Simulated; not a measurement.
# Pb2Tl4Hf2Se8, a composed functional: a self-consistent calculation at fixed positions

Program: an electronic-structure code (development build), plane waves with its own PAW datasets. The cell is a slab in vacuum. It was generated, and needn't be a real material.

## Input

Lengths are in Å, energies in eV and positions fractional. Keys for the starting density, mixing and convergence are left out.

```yaml
crystal:
  lattice:
    - [9.204941, 0.0, 0.0]
    - [2.316887, 6.84634, 0.0]
    - [0.0, 0.0, 23.56164015]
  atoms:
    - { symbol: Pb, position: [0.531447, 0.917543, 0.63536656] }
    - { symbol: Pb, position: [0.666951, 0.371673, 0.55788898] }
    - { symbol: Tl, position: [0.055128, 0.9299, 0.63924413] }
    - { symbol: Tl, position: [0.299097, 0.789843, 0.48640132] }
    - { symbol: Tl, position: [0.171166, 0.342222, 0.54928672] }
    - { symbol: Tl, position: [0.455865, 0.316737, 0.39776566] }
    - { symbol: Hf, position: [0.789355, 0.808954, 0.48418318] }
    - { symbol: Hf, position: [0.917773, 0.305897, 0.4025157] }
    - { symbol: Se, position: [0.929591, 0.101069, 0.50067609] }
    - { symbol: Se, position: [0.631495, 0.575472, 0.43028337] }
    - { symbol: Se, position: [0.772873, 0.016716, 0.36075587] }
    - { symbol: Se, position: [0.058064, 0.54883, 0.43940085] }
    - { symbol: Se, position: [0.873932, 0.653824, 0.57711743] }
    - { symbol: Se, position: [0.497144, 0.089473, 0.52195457] }
    - { symbol: Se, position: [0.360022, 0.616965, 0.62169323] }
    - { symbol: Se, position: [0.203203, 0.041067, 0.3643175] }
kpoints:
  mp_grid: { grid: [2, 3, 1], shift: [0.5, 0.0, 0.0] }
magnetization:
  spin_polarized: false
scf:
  occupations: { method: fermi_dirac }
  lower_state_search: "off"
hamiltonian:
  pseudopotentials: { kind: paw }
  xc: { exchange: { slater: 0.25, b88: 0.75 }, correlation: lda }
efield:
  axis: 3
  dipole_correction: true
basis:
  ecutwfc: 420
```

## Result

- Free energy: -145153.7661 eV per cell, -9072.1104 eV per atom (its zero depends on the PAW datasets)
- Energy extrapolated to zero smearing: -145153.6730 eV per cell
- Valence electrons: 260
- k-points at the start of the run: 3
- Spin: not polarised

Electrons near each atom are the smooth valence density's integral over a sphere (radii in Å: Pb 1.40, Tl 1.40, Hf 1.40, Se 1.40). The spheres may overlap, only waves up to 11 Å⁻¹ are summed, and the values aren't ionic charges.

| Atom | Electrons |
|---|---|
| Pb 1 | 11.84 |
| Pb 2 | 11.86 |
| Tl 3 | 11.15 |
| Tl 4 | 11.16 |
| Tl 5 | 11.20 |
| Tl 6 | 11.17 |
| Hf 7 | 23.74 |
| Hf 8 | 23.66 |
| Se 9 | 15.04 |
| Se 10 | 15.00 |
| Se 11 | 14.82 |
| Se 12 | 15.05 |
| Se 13 | 15.10 |
| Se 14 | 14.97 |
| Se 15 | 14.86 |
| Se 16 | 14.79 |

Long-wave Fourier components of the smooth valence density, as its integral over the cell times exp(-iG·r), in electrons:

| h k l | d, Å | Re | Im |
|---|---|---|---|
| 0 0 1 | 23.562 | -219 | -13.4 |
| 0 0 2 | 11.781 | 121 | 21.9 |
| 1 0 0 | 8.719 | 20.2 | 31.7 |
| 1 0 1 | 8.177 | -5.06 | -47.9 |
| 1 0 -1 | 8.177 | -31.3 | -14.6 |
| 0 0 3 | 7.854 | -21.1 | -22.5 |
| 1 0 2 | 7.008 | -5.64 | 53.9 |
| 1 0 -2 | 7.008 | 31.8 | 4.42 |
| 0 1 0 | 6.846 | 11.7 | 4.58 |
| 0 1 1 | 6.574 | -32.2 | -8.84 |
| 0 1 -1 | 6.574 | 25.0 | -0.17 |
| 1 1 0 | 6.489 | -5.40 | -4.93 |
| 1 1 1 | 6.256 | 0.62 | 2.17 |
| 1 1 -1 | 6.256 | 19.4 | 2.51 |

This state isn't known to be the ground state.
